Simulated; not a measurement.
# Rb3Au3Sb2, PBEsol: a self-consistent calculation at fixed positions

Program: an electronic-structure code (development build), plane waves with its own PAW datasets. The cell is a known structure type with other elements put in, at an estimated volume. It was generated, and needn't be a real material.

## Input

Lengths are in Å, energies in eV and positions fractional. Keys for the starting density, mixing and convergence are left out.

```yaml
crystal:
  lattice:
    - [6.312425, 0.0, 0.0]
    - [-3.156212, 5.466725, 0.0]
    - [-3.156212, 1.822242, 7.305761]
  atoms:
    - { symbol: Rb, position: [0.5, 0.5, 0.5] }
    - { symbol: Au, position: [0.5, 0.0, 0.0] }
    - { symbol: Au, position: [0.0, 0.5, 0.0] }
    - { symbol: Au, position: [0.5, 0.5, 0.0] }
    - { symbol: Sb, position: [0.2423, 0.7577, 0.7269] }
    - { symbol: Sb, position: [0.7577, 0.2423, 0.2731] }
    - { symbol: Rb, position: [0.0807, 0.9193, 0.2421] }
    - { symbol: Rb, position: [0.9193, 0.0807, 0.7579] }
kpoints:
  mp_grid: { grid: [4, 4, 3], shift: [0.0, 0.0, 0.0] }
magnetization:
  spin_polarized: false
scf:
  occupations: { method: fermi_dirac }
  lower_state_search: "off"
hamiltonian:
  pseudopotentials: { kind: paw }
  xc: pbesol
basis:
  ecutwfc: 420
```

## Result

- Free energy: -61491.6590 eV per cell, -7686.4574 eV per atom (its zero depends on the PAW datasets)
- Energy extrapolated to zero smearing: -61491.6583 eV per cell
- Valence electrons: 114
- k-points at the start of the run: 17
- Spin: not polarised

Electrons near each atom are the smooth valence density's integral over a sphere (radii in Å: Rb 1.40, Au 1.40, Sb 1.40). The spheres may overlap, only waves up to 11 Å⁻¹ are summed, and the values aren't ionic charges.

| Atom | Electrons |
|---|---|
| Rb 1 | 7.43 |
| Au 2 | 17.82 |
| Au 3 | 17.82 |
| Au 4 | 17.82 |
| Sb 5 | 13.21 |
| Sb 6 | 13.21 |
| Rb 7 | 7.48 |
| Rb 8 | 7.48 |

Long-wave Fourier components of the smooth valence density, as its integral over the cell times exp(-iG·r), in electrons:

| h k l | d, Å | Re | Im |
|---|---|---|---|
| 0 0 1 | 7.306 | 41.6 | 0.00 |
| 1 0 0 | 5.304 | -9.91 | 0.00 |
| 1 -1 -1 | 5.304 | -9.92 | 0.00 |
| 0 1 0 | 5.304 | -9.91 | 0.00 |
| 0 1 1 | 4.892 | -26.6 | 0.00 |
| 1 0 -1 | 4.892 | -26.6 | 0.00 |
| 1 -1 0 | 4.892 | -26.6 | 0.00 |
| 0 1 -1 | 3.870 | 7.46 | 0.00 |
| 1 0 1 | 3.870 | 7.46 | 0.00 |
| 1 -1 -2 | 3.870 | 7.46 | 0.00 |
| 0 0 2 | 3.653 | 15.8 | 0.00 |
| 1 -1 1 | 3.420 | -20.9 | 0.00 |
| 0 1 2 | 3.420 | -20.9 | 0.00 |
| 1 0 -2 | 3.420 | -20.9 | 0.00 |

This state isn't known to be the ground state.
